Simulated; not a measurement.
# Tl2Ga2Se4, a composed functional: a self-consistent calculation at fixed positions

Program: an electronic-structure code (development build), plane waves with its own PAW datasets. The cell matches entry 7221239 of the Crystallography Open Database, at 0.990 times its volume per atom.

## Input

Lengths are in Å, energies in eV and positions fractional. Keys for the starting density, mixing and convergence are left out.

```yaml
crystal:
  lattice:
    - [0.0, 0.0, 6.394566]
    - [4.012423, -4.012423, 3.197283]
    - [4.012423, 4.012423, -3.197283]
  atoms:
    - { symbol: Tl, position: [0.25, 0.0, 0.0] }
    - { symbol: Tl, position: [0.75, 0.0, 0.0] }
    - { symbol: Ga, position: [0.75, 0.5, 0.5] }
    - { symbol: Ga, position: [0.25, 0.5, 0.5] }
    - { symbol: Se, position: [0.657, 0.5, 0.814] }
    - { symbol: Se, position: [0.157, 0.186, 0.5] }
    - { symbol: Se, position: [0.343, 0.5, 0.186] }
    - { symbol: Se, position: [0.843, 0.814, 0.5] }
kpoints:
  mp_grid: { grid: [2, 2, 2], shift: [0, 0, 0] }
magnetization:
  spin_polarized: false
scf:
  occupations: { method: cold, width: 0.2825 }
hamiltonian:
  pseudopotentials: { kind: paw }
  xc: { exchange: pbesol, correlation: pbesol, exx: { coeff: 0.41 } }
basis:
  ecutwfc: 420
```

## Result

The hybrid ran on the mesh above. Its free energy and density were then corrected to a 4×3×3 mesh, by adding the change that a PBEsol run showed between the two meshes.

- Free energy: -52049.0668 eV per cell, -6506.1334 eV per atom (its zero depends on the PAW datasets)
- Valence electrons: 116
- k-points at the start of the run: 4
- Spin: not polarised

Electrons near each atom are the smooth valence density's integral over a sphere (radii in Å: Tl 1.40, Ga 1.40, Se 1.40). The spheres may overlap, only waves up to 11 Å⁻¹ are summed, and the values aren't ionic charges.

| Atom | Electrons |
|---|---|
| Tl 1 | 11.08 |
| Tl 2 | 11.08 |
| Ga 3 | 12.20 |
| Ga 4 | 12.20 |
| Se 5 | 15.11 |
| Se 6 | 15.11 |
| Se 7 | 15.11 |
| Se 8 | 15.11 |

Long-wave Fourier components of the smooth valence density, as its integral over the cell times exp(-iG·r), in electrons:

| h k l | d, Å | Re | Im |
|---|---|---|---|
| 0 0 1 | 5.674 | -19.0 | 0.00 |
| 0 1 0 | 5.674 | -19.0 | 0.00 |
| 0 1 1 | 4.012 | 18.3 | 0.00 |
| 0 1 -1 | 4.012 | 18.3 | 0.00 |
| 2 1 -1 | 3.197 | 12.3 | 0.00 |
| 1 0 1 | 3.130 | -34.4 | 0.00 |
| 1 0 -2 | 3.130 | 34.4 | 0.00 |
| 1 1 1 | 3.130 | 34.4 | 0.00 |
| 1 1 -2 | 3.130 | -34.4 | 0.00 |
| 1 2 0 | 3.130 | -34.4 | 0.00 |
| 1 2 -1 | 3.130 | 34.4 | 0.00 |
| 1 -1 0 | 3.130 | 34.4 | 0.00 |
| 1 -1 -1 | 3.130 | -34.4 | 0.00 |
| 0 0 2 | 2.837 | 36.7 | 0.00 |

This state isn't known to be the ground state.
